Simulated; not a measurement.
# I4Se6Ge2, a composed functional: a self-consistent calculation at fixed positions

Program: an electronic-structure code (development build), plane waves with its own PAW datasets. The cell is a known structure type with other elements put in, at an estimated volume. It was generated, and needn't be a real material.

## Input

Lengths are in Å, energies in eV and positions fractional. Keys for the starting density, mixing and convergence are left out.

```yaml
crystal:
  lattice:
    - [6.720666, 4.034908, 0.0]
    - [6.720666, -4.034908, 0.0]
    - [0.0, 0.0, -7.231941]
  atoms:
    - { symbol: I, position: [0.998, 0.306, 0.027] }
    - { symbol: I, position: [0.002, 0.694, 0.527] }
    - { symbol: I, position: [0.694, 0.002, 0.027] }
    - { symbol: I, position: [0.306, 0.998, 0.527] }
    - { symbol: Se, position: [0.319, 0.681, 0.689] }
    - { symbol: Se, position: [0.681, 0.319, 0.189] }
    - { symbol: Se, position: [0.948, 0.336, 0.596] }
    - { symbol: Se, position: [0.052, 0.664, 0.096] }
    - { symbol: Se, position: [0.664, 0.052, 0.596] }
    - { symbol: Se, position: [0.336, 0.948, 0.096] }
    - { symbol: Ge, position: [0.405, 0.595, 0.048] }
    - { symbol: Ge, position: [0.595, 0.405, 0.548] }
kpoints:
  mp_grid: { grid: [3, 3, 3], shift: [0.5, 0.5, 0.0] }
magnetization:
  spin_polarized: false
scf:
  occupations: { method: methfessel_paxton, width: 0.1978 }
  lower_state_search: "off"
hamiltonian:
  pseudopotentials: { kind: paw }
  xc: { exchange: r2scan, correlation: pbesol }
basis:
  ecutwfc: 500
```

## Result

- Free energy: -71662.8386 eV per cell, -5971.9032 eV per atom (its zero depends on the PAW datasets)
- Energy extrapolated to zero smearing: -71662.8444 eV per cell
- Valence electrons: 192
- k-points at the start of the run: 8
- Spin: not polarised

Electrons near each atom are the smooth valence density's integral over a sphere (radii in Å: I 1.40, Se 1.40, Ge 1.40). The spheres may overlap, only waves up to 11 Å⁻¹ are summed, and the values aren't ionic charges.

| Atom | Electrons |
|---|---|
| I 1 | 15.00 |
| I 2 | 15.00 |
| I 3 | 15.00 |
| I 4 | 15.00 |
| Se 5 | 14.98 |
| Se 6 | 14.98 |
| Se 7 | 14.84 |
| Se 8 | 14.84 |
| Se 9 | 14.84 |
| Se 10 | 14.84 |
| Ge 11 | 12.74 |
| Ge 12 | 12.74 |

Long-wave Fourier components of the smooth valence density, as its integral over the cell times exp(-iG·r), in electrons:

| h k l | d, Å | Re | Im |
|---|---|---|---|
| 0 1 0 | 6.919 | -0.72 | 0.00 |
| 1 0 0 | 6.919 | -0.72 | 0.00 |
| 1 1 0 | 6.721 | 22.1 | 0.00 |
| 0 1 1 | 4.999 | -5.06 | 4.43 |
| 0 1 -1 | 4.999 | 5.06 | 4.43 |
| 1 0 1 | 4.999 | 5.06 | -4.43 |
| 1 0 -1 | 4.999 | -5.06 | -4.43 |
| 1 -1 0 | 4.035 | -64.8 | 0.00 |
| 1 2 0 | 3.917 | -70.4 | 0.00 |
| 2 1 0 | 3.917 | -70.4 | 0.00 |
| 0 0 2 | 3.616 | 60.7 | -88.9 |
| 1 -1 1 | 3.524 | -21.3 | 28.2 |
| 1 -1 -1 | 3.524 | 21.3 | 28.2 |
| 0 2 0 | 3.459 | 5.52 | 0.00 |

This state isn't known to be the ground state.
